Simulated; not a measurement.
# YCo2Si2, a composed functional: a self-consistent calculation at fixed positions

Program: an electronic-structure code (development build), plane waves with its own PAW datasets. The cell is a known structure type with other elements put in, at an estimated volume. It was generated, and needn't be a real material.

## Input

Lengths are in Å, energies in eV and positions fractional. Keys for the starting density, mixing and convergence are left out.

```yaml
crystal:
  lattice:
    - [0.0, 4.108468, 0.0]
    - [4.108468, 0.0, 0.0]
    - [2.054234, 2.054234, -4.714353]
  atoms:
    - { symbol: "Y", position: [0.0, 0.0, 0.0] }
    - { symbol: Co, position: [0.75, 0.25, 0.5], spin: 3.0 }
    - { symbol: Co, position: [0.25, 0.75, 0.5], spin: -3.0 }
    - { symbol: Si, position: [0.375, 0.375, 0.25] }
    - { symbol: Si, position: [0.625, 0.625, 0.75] }
kpoints:
  mp_grid: { grid: [5, 5, 4], shift: [0, 0, 0] }
magnetization:
  spin_polarized: true
scf:
  occupations: { method: fermi_dirac }
hamiltonian:
  pseudopotentials: { kind: paw }
  xc: { preset: r2scan0, exx: 0.065 }
basis:
  ecutwfc: 500
```

## Result

- Free energy: -15402.4527 eV per cell, -3080.4905 eV per atom (its zero depends on the PAW datasets)
- Energy extrapolated to zero smearing: -15402.4268 eV per cell
- Valence electrons: 53
- k-points at the start of the run: 33
- Spin: collinear
- Total spin moment of the cell: about 0.0 μB

Electrons near each atom are the smooth valence density's integral over a sphere (radii in Å: Y 1.40, Co 1.39, Si 1.40). The spheres may overlap, only waves up to 11 Å⁻¹ are summed, and the values aren't ionic charges. The spin moments are the program's own, from other spheres that don't overlap.

| Atom | Electrons | Spin moment, μB |
|---|---|---|
| Y 1 | 8.85 | 0.00 |
| Co 2 | 16.78 | 1.49 |
| Co 3 | 16.78 | -1.49 |
| Si 4 | 3.65 | 0.00 |
| Si 5 | 3.65 | 0.00 |

Long-wave Fourier components of the smooth valence density, as its integral over the cell times exp(-iG·r), in electrons:

| h k l | d, Å | Re | Im |
|---|---|---|---|
| 0 0 1 | 4.714 | -22.0 | 0.00 |
| 0 1 0 | 3.766 | 4.02 | 0.00 |
| 0 1 1 | 3.766 | 4.02 | 0.00 |
| 1 0 0 | 3.766 | 4.02 | 0.00 |
| 1 0 1 | 3.766 | 4.02 | 0.00 |
| 1 1 1 | 2.905 | -17.9 | 0.00 |
| 1 -1 0 | 2.905 | -17.9 | 0.00 |
| 0 1 2 | 2.496 | 4.83 | 0.00 |
| 0 1 -1 | 2.496 | 4.83 | 0.00 |
| 1 0 2 | 2.496 | 4.83 | 0.00 |
| 1 0 -1 | 2.496 | 4.83 | 0.00 |
| 1 1 0 | 2.473 | 26.5 | 0.00 |
| 1 1 2 | 2.473 | 26.5 | 0.00 |
| 1 -1 1 | 2.473 | 26.5 | 0.00 |

This state isn't known to be the ground state.
